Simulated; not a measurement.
# Ru4Se8, a composed functional +U: a self-consistent calculation at fixed positions

Program: an electronic-structure code (development build), plane waves with its own PAW datasets. The cell is a slab in vacuum. It was generated, and needn't be a real material.

## Input

Lengths are in Å, energies in eV and positions fractional. Keys for the starting density, mixing and convergence are left out.

```yaml
crystal:
  lattice:
    - [5.891192, 0.0, 0.0]
    - [-0.001758, -5.796607, 0.0]
    - [0.0, 0.0, 14.394612]
  atoms:
    - { symbol: Ru, position: [0.990807, 0.017452, 0.098168] }
    - { symbol: Ru, position: [0.032818, 0.494503, 0.314016] }
    - { symbol: Ru, position: [0.483763, 0.483955, 0.108891] }
    - { symbol: Ru, position: [0.532668, 0.00104, 0.31461] }
    - { symbol: Se, position: [0.374534, 0.414234, 0.263282] }
    - { symbol: Se, position: [0.616629, 0.105289, 0.043063] }
    - { symbol: Se, position: [0.098359, 0.875054, 0.3577] }
    - { symbol: Se, position: [0.861205, 0.6274, 0.163079] }
    - { symbol: Se, position: [0.63751, 0.635138, 0.370702] }
    - { symbol: Se, position: [0.395873, 0.902503, 0.160193] }
    - { symbol: Se, position: [0.896805, 0.10949, 0.283106] }
    - { symbol: Se, position: [0.096158, 0.38997, 0.054142] }
kpoints:
  mp_grid: { grid: [3, 3, 1], shift: [0.0, 0.5, 0.0] }
magnetization:
  spin_polarized: false
scf:
  occupations: { method: fermi_dirac }
  lower_state_search: "off"
hamiltonian:
  pseudopotentials: { kind: paw }
  xc: { exchange: { rpbe: 0.46, slater: 0.54 }, correlation: vwn5 }
  hubbard:
    projectors: all-electron-ortho-atomic
    sites: [{ species: Ru, l: d, u_eff: 2.83 }]
basis:
  ecutwfc: 420
```

## Result

- Free energy: -66896.4325 eV per cell, -5574.7027 eV per atom (its zero depends on the PAW datasets)
- Energy extrapolated to zero smearing: -66896.4233 eV per cell
- Valence electrons: 192
- k-points at the start of the run: 5
- Spin: not polarised

Electrons near each atom are the smooth valence density's integral over a sphere (radii in Å: Ru 1.40, Se 1.40). The spheres may overlap, only waves up to 11 Å⁻¹ are summed, and the values aren't ionic charges.

| Atom | Electrons |
|---|---|
| Ru 1 | 15.23 |
| Ru 2 | 15.61 |
| Ru 3 | 15.30 |
| Ru 4 | 15.37 |
| Se 5 | 15.45 |
| Se 6 | 15.12 |
| Se 7 | 15.47 |
| Se 8 | 15.11 |
| Se 9 | 15.13 |
| Se 10 | 15.14 |
| Se 11 | 15.62 |
| Se 12 | 15.17 |

Eigenvalues of the Hubbard occupation matrices (for one spin):

- Ru 1 4d: 0.44 0.50 0.91 0.93 0.95
- Ru 2 4d: 0.48 0.55 0.88 0.93 0.93
- Ru 3 4d: 0.46 0.50 0.91 0.92 0.94
- Ru 4 4d: 0.46 0.52 0.91 0.92 0.94

Long-wave Fourier components of the smooth valence density, as its integral over the cell times exp(-iG·r), in electrons:

| h k l | d, Å | Re | Im |
|---|---|---|---|
| 0 0 1 | 14.395 | 33.8 | -138 |
| 0 0 2 | 7.197 | -33.4 | -12.8 |
| 1 0 0 | 5.891 | 2.69 | 4.13 |
| 0 1 0 | 5.797 | 1.39 | 1.51 |
| 1 0 1 | 5.452 | -0.95 | -3.13 |
| 1 0 -1 | 5.452 | -3.28 | 0.96 |
| 0 1 1 | 5.377 | 8.27 | -19.8 |
| 0 1 -1 | 5.377 | -6.36 | -20.7 |
| 0 0 3 | 4.798 | 37.6 | -29.3 |
| 1 0 2 | 4.559 | -3.37 | 8.70 |
| 1 0 -2 | 4.559 | 3.20 | -1.53 |
| 0 1 2 | 4.514 | -8.43 | -7.05 |
| 0 1 -2 | 4.514 | 13.7 | -12.3 |
| 1 -1 0 | 4.133 | 2.93 | 10.1 |

This state isn't known to be the ground state.
